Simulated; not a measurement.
# Se4Mo2, PBE: a self-consistent calculation at fixed positions

Program: an electronic-structure code (development build), plane waves with its own PAW datasets. The cell is strained, with displaced atoms. It was generated, and needn't be a real material.

## Input

Lengths are in Å, energies in eV and positions fractional. Keys for the starting density, mixing and convergence are left out.

```yaml
crystal:
  lattice:
    - [1.712972, 2.934471, 0.003071]
    - [-1.651252, 2.898837, 0.005669]
    - [-0.010192, 0.019799, 13.217566]
  atoms:
    - { symbol: Se, position: [0.348487, 0.331017, 0.640749] }
    - { symbol: Se, position: [0.70998, 0.676299, 0.118159] }
    - { symbol: Se, position: [0.385207, 0.22509, 0.874004] }
    - { symbol: Se, position: [0.64387, 0.678999, 0.385498] }
    - { symbol: Mo, position: [0.25539, 0.377904, 0.232029] }
    - { symbol: Mo, position: [0.67152, 0.695577, 0.758543] }
kpoints:
  mp_grid: { grid: [6, 6, 2], shift: [0.0, 0.5, 0.0] }
magnetization:
  spin_polarized: false
scf:
  occupations: { method: gaussian, width: 0.0389 }
  lower_state_search: "off"
hamiltonian:
  pseudopotentials: { kind: paw }
  xc: pbe
basis:
  ecutwfc: 420
```

## Result

- Free energy: -31789.5191 eV per cell, -5298.2532 eV per atom (its zero depends on the PAW datasets)
- Energy extrapolated to zero smearing: -31789.5191 eV per cell
- Valence electrons: 92
- k-points at the start of the run: 36
- Spin: not polarised

Electrons near each atom are the smooth valence density's integral over a sphere (radii in Å: Se 1.40, Mo 1.40). The spheres may overlap, only waves up to 11 Å⁻¹ are summed, and the values aren't ionic charges.

| Atom | Electrons |
|---|---|
| Se 1 | 15.23 |
| Se 2 | 15.36 |
| Se 3 | 15.40 |
| Se 4 | 14.81 |
| Mo 5 | 12.70 |
| Mo 6 | 13.10 |

Long-wave Fourier components of the smooth valence density, as its integral over the cell times exp(-iG·r), in electrons:

| h k l | d, Å | Re | Im |
|---|---|---|---|
| 0 0 1 | 13.217 | 3.08 | 2.40 |
| 0 0 2 | 6.609 | -23.8 | -1.20 |
| 0 0 3 | 4.406 | -3.69 | -6.53 |
| 0 0 4 | 3.304 | -28.7 | 7.07 |
| 1 0 0 | 2.941 | -27.5 | 2.10 |
| 1 1 0 | 2.916 | -35.6 | -0.07 |
| 0 1 0 | 2.888 | -20.6 | 1.15 |
| 1 0 1 | 2.871 | 11.3 | -6.24 |
| 1 0 -1 | 2.871 | -9.21 | 9.01 |
| 1 1 1 | 2.849 | -18.3 | 0.10 |
| 1 1 -1 | 2.846 | 6.19 | 1.91 |
| 0 1 1 | 2.823 | 18.7 | 4.25 |
| 0 1 -1 | 2.819 | -11.6 | -7.92 |
| 1 0 2 | 2.687 | 1.92 | -1.62 |

This state isn't known to be the ground state.
